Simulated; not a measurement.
# La2O6Mn2, PBE0: a self-consistent calculation at fixed positions

Program: an electronic-structure code (development build), plane waves with its own PAW datasets. The cell matches entry 1521791 of the Crystallography Open Database, at 1.030 times its volume per atom.

## Input

Lengths are in Å, energies in eV and positions fractional. Keys for the starting density, mixing and convergence are left out.

```yaml
crystal:
  lattice:
    - [2.79286, 1.612456, 4.498398]
    - [-2.79286, 1.612456, 4.498398]
    - [0.0, -3.224912, 4.498398]
  atoms:
    - { symbol: La, position: [0.25, 0.25, 0.25] }
    - { symbol: La, position: [0.75, 0.75, 0.75] }
    - { symbol: O, position: [0.7052, 0.7948, 0.25] }
    - { symbol: O, position: [0.25, 0.7052, 0.7948] }
    - { symbol: O, position: [0.7948, 0.25, 0.7052] }
    - { symbol: O, position: [0.2948, 0.2052, 0.75] }
    - { symbol: O, position: [0.75, 0.2948, 0.2052] }
    - { symbol: O, position: [0.2052, 0.75, 0.2948] }
    - { symbol: Mn, position: [0.0, 0.0, 0.0] }
    - { symbol: Mn, position: [0.5, 0.5, 0.5] }
kpoints:
  mp_grid: { grid: [2, 2, 2], shift: [0, 0, 0] }
magnetization:
  spin_polarized: false
scf:
  occupations: { method: fermi_dirac }
hamiltonian:
  pseudopotentials: { kind: paw }
  xc: pbe0
basis:
  ecutwfc: 420
```

## Result

The hybrid ran on the mesh above. Its free energy and density were then corrected to a 4×4×4 mesh, by adding the change that a PBE run showed between the two meshes.

- Free energy: -23712.1948 eV per cell, -2371.2195 eV per atom (its zero depends on the PAW datasets)
- Valence electrons: 88
- k-points at the start of the run: 4
- Spin: not polarised

Electrons near each atom are the smooth valence density's integral over a sphere (radii in Å: La 1.40, O 0.95, Mn 1.40). The spheres may overlap, only waves up to 11 Å⁻¹ are summed, and the values aren't ionic charges.

| Atom | Electrons |
|---|---|
| La 1 | 8.02 |
| La 2 | 8.02 |
| O 3 | 5.72 |
| O 4 | 5.72 |
| O 5 | 5.72 |
| O 6 | 5.72 |
| O 7 | 5.72 |
| O 8 | 5.72 |
| Mn 9 | 15.27 |
| Mn 10 | 15.27 |

Long-wave Fourier components of the smooth valence density, as its integral over the cell times exp(-iG·r), in electrons:

| h k l | d, Å | Re | Im |
|---|---|---|---|
| 0 1 1 | 3.932 | 21.5 | 0.00 |
| 1 0 1 | 3.932 | 21.5 | 0.00 |
| 1 1 0 | 3.932 | 21.5 | 0.00 |
| 0 1 -1 | 2.793 | 17.4 | 0.00 |
| 1 0 -1 | 2.793 | 17.4 | 0.00 |
| 1 -1 0 | 2.793 | 17.4 | 0.00 |
| 1 2 1 | 2.767 | 18.4 | 0.00 |
| 2 1 1 | 2.767 | 18.4 | 0.00 |
| 1 1 2 | 2.767 | 18.4 | 0.00 |
| 0 2 1 | 2.373 | 8.19 | 0.00 |
| 1 2 0 | 2.373 | -8.19 | 0.00 |
| 2 0 1 | 2.373 | -8.19 | 0.00 |
| 2 1 0 | 2.373 | 8.19 | 0.00 |
| 0 1 2 | 2.373 | -8.19 | 0.00 |

This state isn't known to be the ground state.
